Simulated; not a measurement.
# Ce6Ga8Br2, PBE: a self-consistent calculation at fixed positions

Program: an electronic-structure code (development build), plane waves with its own PAW datasets. The cell is a known structure type with other elements put in, at an estimated volume. It was generated, and needn't be a real material.

## Input

Lengths are in Å, energies in eV and positions fractional. Keys for the starting density, mixing and convergence are left out.

```yaml
crystal:
  lattice:
    - [-4.059152, 4.059152, 5.618656]
    - [4.059152, -4.059152, 5.618656]
    - [4.059152, 4.059152, -5.618656]
  atoms:
    - { symbol: Ce, position: [0.25, 0.25, 0.0] }
    - { symbol: Ce, position: [0.75, 0.75, 0.0] }
    - { symbol: Ce, position: [0.66085, 0.83915, 0.5] }
    - { symbol: Ce, position: [0.83915, 0.33915, 0.1783] }
    - { symbol: Ce, position: [0.33915, 0.16085, 0.5] }
    - { symbol: Ce, position: [0.16085, 0.66085, 0.8217] }
    - { symbol: Ga, position: [0.34153, 0.55477, 0.5] }
    - { symbol: Ga, position: [0.55477, 0.05477, 0.21324] }
    - { symbol: Ga, position: [0.05477, 0.84153, 0.5] }
    - { symbol: Ga, position: [0.84153, 0.34153, 0.78676] }
    - { symbol: Ga, position: [0.15847, 0.65847, 0.21324] }
    - { symbol: Ga, position: [0.94523, 0.15847, 0.5] }
    - { symbol: Ga, position: [0.44523, 0.94523, 0.78676] }
    - { symbol: Ga, position: [0.65847, 0.44523, 0.5] }
    - { symbol: Br, position: [0.0, 0.0, 0.0] }
    - { symbol: Br, position: [0.5, 0.5, 0.0] }
kpoints:
  mp_grid: { grid: [3, 3, 3], shift: [0.0, 0.0, 0.0] }
magnetization:
  spin_polarized: false
scf:
  occupations: { method: fermi_dirac }
  lower_state_search: "off"
hamiltonian:
  pseudopotentials: { kind: paw }
  xc: pbe
basis:
  ecutwfc: 420
```

## Result

- Free energy: -75297.1016 eV per cell, -4706.0688 eV per atom (its zero depends on the PAW datasets)
- Energy extrapolated to zero smearing: -75296.4251 eV per cell
- Valence electrons: 190
- k-points at the start of the run: 6
- Spin: not polarised

Electrons near each atom are the smooth valence density's integral over a sphere (radii in Å: Ce 1.40, Ga 1.40, Br 1.40). The spheres may overlap, only waves up to 11 Å⁻¹ are summed, and the values aren't ionic charges.

| Atom | Electrons |
|---|---|
| Ce 1 | 9.47 |
| Ce 2 | 9.47 |
| Ce 3 | 9.32 |
| Ce 4 | 9.32 |
| Ce 5 | 9.32 |
| Ce 6 | 9.32 |
| Ga 7 | 12.09 |
| Ga 8 | 12.09 |
| Ga 9 | 12.09 |
| Ga 10 | 12.09 |
| Ga 11 | 12.09 |
| Ga 12 | 12.09 |
| Ga 13 | 12.09 |
| Ga 14 | 12.09 |
| Br 15 | 6.26 |
| Br 16 | 6.26 |

Long-wave Fourier components of the smooth valence density, as its integral over the cell times exp(-iG·r), in electrons:

| h k l | d, Å | Re | Im |
|---|---|---|---|
| 0 0 1 | 5.740 | -17.2 | 0.00 |
| 1 -1 0 | 5.740 | -17.2 | 0.00 |
| 1 1 -1 | 5.619 | -45.2 | 0.00 |
| 1 -1 1 | 4.059 | -9.13 | 0.00 |
| 1 -1 -1 | 4.059 | -9.13 | 0.00 |
| 0 2 -1 | 4.015 | 12.6 | 0.00 |
| 1 1 0 | 4.015 | 12.6 | 0.00 |
| 1 1 -2 | 4.015 | 12.6 | 0.00 |
| 2 0 -1 | 4.015 | 12.6 | 0.00 |
| 0 1 1 | 3.455 | 2.07 | 0.00 |
| 0 1 -2 | 3.455 | -2.07 | 0.00 |
| 1 0 1 | 3.455 | -2.07 | 0.00 |
| 1 0 -2 | 3.455 | 2.07 | 0.00 |
| 1 -2 0 | 3.455 | -2.07 | 0.00 |

This state isn't known to be the ground state.
